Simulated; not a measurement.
# Ba2BiYB6, PBE with spin-orbit coupling: a self-consistent calculation at fixed positions

Program: an electronic-structure code (development build), plane waves with its own PAW datasets. The cell is a known structure type with other elements put in, at an estimated volume. It was generated, and needn't be a real material.

## Input

Lengths are in Å, energies in eV and positions fractional. Keys for the starting density, mixing and convergence are left out.

```yaml
crystal:
  lattice:
    - [0.0, 4.249968, 4.249968]
    - [4.249968, 0.0, 4.249968]
    - [4.249968, 4.249968, 0.0]
  atoms:
    - { symbol: Ba, position: [0.25, 0.25, 0.25] }
    - { symbol: Ba, position: [0.75, 0.75, 0.75] }
    - { symbol: Bi, position: [0.0, 0.0, 0.0] }
    - { symbol: "Y", position: [0.5, 0.5, 0.5] }
    - { symbol: B, position: [0.754, 0.246, 0.246] }
    - { symbol: B, position: [0.246, 0.754, 0.246] }
    - { symbol: B, position: [0.246, 0.754, 0.754] }
    - { symbol: B, position: [0.754, 0.246, 0.754] }
    - { symbol: B, position: [0.246, 0.246, 0.754] }
    - { symbol: B, position: [0.754, 0.754, 0.246] }
kpoints:
  mp_grid: { grid: [4, 4, 4], shift: [0.0, 0.0, 0.0] }
magnetization:
  noncollinear: true
  spin_orbit: true
scf:
  occupations: { method: gaussian, width: 0.0128 }
hamiltonian:
  pseudopotentials: { kind: paw_fr }
  xc: pbe
basis:
  ecutwfc: 420
```

## Result

- Free energy: -29111.4855 eV per cell, -2911.1485 eV per atom (its zero depends on the PAW datasets)
- Energy extrapolated to zero smearing: -29111.4847 eV per cell
- Valence electrons: 64
- k-points at the start of the run: 8
- Spin: spinor wavefunctions, with every site's spin moment under 0.01 μB

Electrons near each atom are the smooth valence density's integral over a sphere (radii in Å: Ba 1.40, Bi 1.40, Y 1.40, B 1.15). The spheres may overlap, only waves up to 11 Å⁻¹ are summed, and the values aren't ionic charges.

| Atom | Electrons |
|---|---|
| Ba 1 | 7.54 |
| Ba 2 | 7.54 |
| Bi 3 | 13.92 |
| Y 4 | 10.04 |
| B 5 | 2.74 |
| B 6 | 2.74 |
| B 7 | 2.74 |
| B 8 | 2.74 |
| B 9 | 2.74 |
| B 10 | 2.74 |

Long-wave Fourier components of the smooth valence density, as its integral over the cell times exp(-iG·r), in electrons:

| h k l | d, Å | Re | Im |
|---|---|---|---|
| 0 0 1 | 4.907 | 3.41 | 0.00 |
| 0 1 0 | 4.907 | 3.41 | 0.00 |
| 1 0 0 | 4.907 | 3.41 | 0.00 |
| 1 1 1 | 4.907 | 3.41 | 0.00 |
| 0 1 1 | 4.250 | 10.6 | 0.00 |
| 1 0 1 | 4.250 | 10.6 | 0.00 |
| 1 1 0 | 4.250 | 10.6 | 0.00 |
| 0 1 -1 | 3.005 | 17.4 | 0.00 |
| 1 0 -1 | 3.005 | 17.4 | 0.00 |
| 1 1 2 | 3.005 | 17.4 | 0.00 |
| 1 2 1 | 3.005 | 17.4 | 0.00 |
| 1 -1 0 | 3.005 | 17.4 | 0.00 |
| 2 1 1 | 3.005 | 17.4 | 0.00 |
| 0 1 2 | 2.563 | 2.18 | 0.00 |

This state isn't known to be the ground state.
